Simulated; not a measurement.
# S4In4, revPBE: a self-consistent calculation at fixed positions

Program: an electronic-structure code (development build), plane waves with its own PAW datasets. The cell is a known structure type with other elements put in, at an estimated volume. It was generated, and needn't be a real material.

## Input

Lengths are in Å, energies in eV and positions fractional. Keys for the starting density, mixing and convergence are left out.

```yaml
crystal:
  lattice:
    - [10.759949, 0.0, 0.0]
    - [0.0, 4.013012, 0.0]
    - [0.219886, 0.0, 4.495843]
  atoms:
    - { symbol: S, position: [0.16, 0.5, 0.482] }
    - { symbol: S, position: [0.84, 0.5, 0.518] }
    - { symbol: S, position: [0.34, 0.0, 0.018] }
    - { symbol: S, position: [0.66, 0.0, 0.982] }
    - { symbol: In, position: [0.384, 0.5, 0.621] }
    - { symbol: In, position: [0.616, 0.5, 0.379] }
    - { symbol: In, position: [0.116, 0.0, 0.879] }
    - { symbol: In, position: [0.884, 0.0, 0.121] }
kpoints:
  mp_grid: { grid: [2, 5, 4], shift: [0.5, 0.0, 0.0] }
magnetization:
  spin_polarized: false
scf:
  occupations: { method: methfessel_paxton, width: 0.0519 }
  lower_state_search: "off"
hamiltonian:
  pseudopotentials: { kind: paw }
  xc: revpbe
basis:
  ecutwfc: 420
```

## Result

- Free energy: -26037.1510 eV per cell, -3254.6439 eV per atom (its zero depends on the PAW datasets)
- Energy extrapolated to zero smearing: -26037.1510 eV per cell
- Valence electrons: 76
- k-points at the start of the run: 12
- Spin: not polarised

Electrons near each atom are the smooth valence density's integral over a sphere (radii in Å: S 1.32, In 1.40). The spheres may overlap, only waves up to 11 Å⁻¹ are summed, and the values aren't ionic charges.

| Atom | Electrons |
|---|---|
| S 1 | 5.27 |
| S 2 | 5.27 |
| S 3 | 5.27 |
| S 4 | 5.27 |
| In 5 | 11.41 |
| In 6 | 11.41 |
| In 7 | 11.41 |
| In 8 | 11.41 |

Long-wave Fourier components of the smooth valence density, as the integral over the cell of the density times exp(-iG·r), in electrons:

| h k l | d, Å | Re | Im |
|---|---|---|---|
| 2 0 0 | 5.374 | -3.18 | 0.00 |
| 1 0 1 | 4.222 | 28.0 | 0.00 |
| 1 0 -1 | 4.077 | -3.71 | 0.00 |
| 1 1 0 | 3.760 | 18.9 | 0.00 |
| 1 -1 0 | 3.760 | 18.9 | 0.00 |
| 0 1 1 | 2.994 | 32.5 | 0.00 |
| 0 1 -1 | 2.994 | 32.5 | 0.00 |
| 3 0 1 | 2.871 | 14.0 | 0.00 |
| 3 0 -1 | 2.737 | -18.0 | 0.00 |
| 4 0 0 | 2.687 | -31.6 | 0.00 |
| 3 1 0 | 2.672 | -7.09 | 0.00 |
| 3 -1 0 | 2.672 | -7.09 | 0.00 |
| 2 1 1 | 2.652 | 18.0 | 0.00 |
| 2 -1 1 | 2.652 | 18.0 | 0.00 |

This state isn't known to be the ground state.
